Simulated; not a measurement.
# Rh6Ce2, a composed functional: a self-consistent calculation at fixed positions

Program: an electronic-structure code (development build), plane waves with its own PAW datasets. The cell is strained, with displaced atoms. It was generated, and needn't be a real material.

## Input

Lengths are in Å, energies in eV and positions fractional. Keys for the starting density, mixing and convergence are left out.

```yaml
crystal:
  lattice:
    - [4.030297, 0.015896, -4.039539]
    - [0.008212, 3.997983, -0.007684]
    - [4.035434, 0.000528, 4.044677]
  atoms:
    - { symbol: Rh, position: [0.255503, 0.496346, 0.746271] }
    - { symbol: Rh, position: [0.746918, 0.490851, 0.249757] }
    - { symbol: Rh, position: [0.992564, 0.986752, 0.497353] }
    - { symbol: Rh, position: [0.504749, 0.013936, 0.003105] }
    - { symbol: Rh, position: [0.26165, 0.502722, 0.253505] }
    - { symbol: Rh, position: [0.756986, 0.492721, 0.744435] }
    - { symbol: Ce, position: [0.996487, 0.982543, 0.00342] }
    - { symbol: Ce, position: [0.510042, 0.010399, 0.506705] }
kpoints:
  mp_grid: { grid: [3, 5, 3], shift: [0.0, 0.0, 0.0] }
magnetization:
  spin_polarized: false
scf:
  occupations: { method: fermi_dirac }
  lower_state_search: standard
hamiltonian:
  pseudopotentials: { kind: paw }
  xc: { exchange: r2scan, correlation: pbesol }
basis:
  ecutwfc: 500
```

## Result

- Free energy: -51744.5904 eV per cell, -6468.0738 eV per atom (its zero depends on the PAW datasets)
- Energy extrapolated to zero smearing: -51744.4918 eV per cell
- Valence electrons: 126
- k-points at the start of the run: 23
- Spin: not polarised

Electrons near each atom are the smooth valence density's integral over a sphere (radii in Å: Rh 1.40, Ce 1.40). The spheres may overlap, only waves up to 11 Å⁻¹ are summed, and the values aren't ionic charges.

| Atom | Electrons |
|---|---|
| Rh 1 | 16.38 |
| Rh 2 | 16.43 |
| Rh 3 | 16.40 |
| Rh 4 | 16.40 |
| Rh 5 | 16.38 |
| Rh 6 | 16.44 |
| Ce 7 | 9.66 |
| Ce 8 | 9.72 |

Long-wave Fourier components of the smooth valence density, as its integral over the cell times exp(-iG·r), in electrons:

| h k l | d, Å | Re | Im |
|---|---|---|---|
| 0 0 1 | 5.713 | -1.18 | -0.36 |
| 1 0 0 | 5.706 | -1.24 | 1.93 |
| 1 0 -1 | 4.042 | -12.5 | -1.27 |
| 1 0 1 | 4.033 | -12.4 | 0.58 |
| 0 1 0 | 3.998 | -12.6 | -1.18 |
| 1 1 0 | 3.283 | 2.06 | 4.23 |
| 0 1 1 | 3.276 | 1.23 | -1.33 |
| 0 1 -1 | 3.275 | 0.53 | -0.71 |
| 1 -1 0 | 3.266 | -0.18 | -1.51 |
| 0 0 2 | 2.857 | -12.3 | -1.37 |
| 2 0 0 | 2.853 | -12.3 | 2.73 |
| 1 1 -1 | 2.848 | -12.3 | 1.57 |
| 1 1 1 | 2.845 | -12.2 | -2.06 |
| 1 -1 -1 | 2.837 | -12.2 | 0.05 |

This state isn't known to be the ground state.
